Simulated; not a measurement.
# Bi5La2, HSE06: a self-consistent calculation at fixed positions

Program: an electronic-structure code (development build), plane waves with its own PAW datasets. The cell is a crystal's, with a point defect. It was generated, and needn't be a real material.

## Input

Lengths are in Å, energies in eV and positions fractional. Keys for the starting density, mixing and convergence are left out.

```yaml
crystal:
  lattice:
    - [9.491412, 0.002702, -0.010135]
    - [0.001351, 4.743221, 0.017234]
    - [-0.005067, 0.017234, 4.784286]
  atoms:
    - { symbol: Bi, position: [0.011446, 0.578323, 0.47731] }
    - { symbol: Bi, position: [0.501818, 0.444207, 0.470668] }
    - { symbol: Bi, position: [0.261692, 0.015319, 0.601845] }
    - { symbol: Bi, position: [0.740332, 0.000244, 0.543388] }
    - { symbol: Bi, position: [0.747689, 0.53363, 0.97306] }
    - { symbol: La, position: [0.998304, 0.99446, 0.9713] }
    - { symbol: La, position: [0.475228, 0.94241, 0.992001] }
kpoints:
  mp_grid: { grid: [1, 3, 3], shift: [0, 0, 0] }
magnetization:
  spin_polarized: false
scf:
  occupations: { method: fermi_dirac }
hamiltonian:
  pseudopotentials: { kind: paw }
  xc: hse06
basis:
  ecutwfc: 420
```

## Result

The hybrid ran on the mesh above. Its free energy and density were then corrected to a 2×4×4 mesh, by adding the change that a PBE run showed between the two meshes.

- Free energy: -74512.8262 eV per cell, -10644.6895 eV per atom (its zero depends on the PAW datasets)
- Valence electrons: 97
- k-points at the start of the run: 5
- Spin: not polarised

Electrons near each atom are the smooth valence density's integral over a sphere (radii in Å: Bi 1.40, La 1.40). The spheres may overlap, only waves up to 11 Å⁻¹ are summed, and the values aren't ionic charges.

| Atom | Electrons |
|---|---|
| Bi 1 | 12.94 |
| Bi 2 | 12.94 |
| Bi 3 | 13.06 |
| Bi 4 | 12.94 |
| Bi 5 | 12.94 |
| La 6 | 8.26 |
| La 7 | 8.28 |

Long-wave Fourier components of the smooth valence density, as its integral over the cell times exp(-iG·r), in electrons:

| h k l | d, Å | Re | Im |
|---|---|---|---|
| 1 0 0 | 9.491 | -1.97 | 11.6 |
| 0 0 1 | 4.784 | -17.4 | 9.73 |
| 2 0 0 | 4.746 | 2.39 | 0.39 |
| 0 1 0 | 4.743 | 4.40 | 5.47 |
| 1 0 -1 | 4.276 | -0.68 | 8.00 |
| 1 0 1 | 4.269 | 2.71 | 9.18 |
| 1 1 0 | 4.244 | -2.67 | -3.88 |
| 1 -1 0 | 4.242 | 2.35 | -17.3 |
| 0 1 1 | 3.381 | 0.84 | 13.3 |
| 2 0 -1 | 3.373 | -0.77 | 13.6 |
| 2 0 1 | 3.366 | -2.37 | -8.10 |
| 0 1 -1 | 3.356 | 0.55 | -6.69 |
| 2 1 0 | 3.356 | -15.9 | 5.22 |
| 2 -1 0 | 3.354 | -16.3 | 1.34 |

This state isn't known to be the ground state.
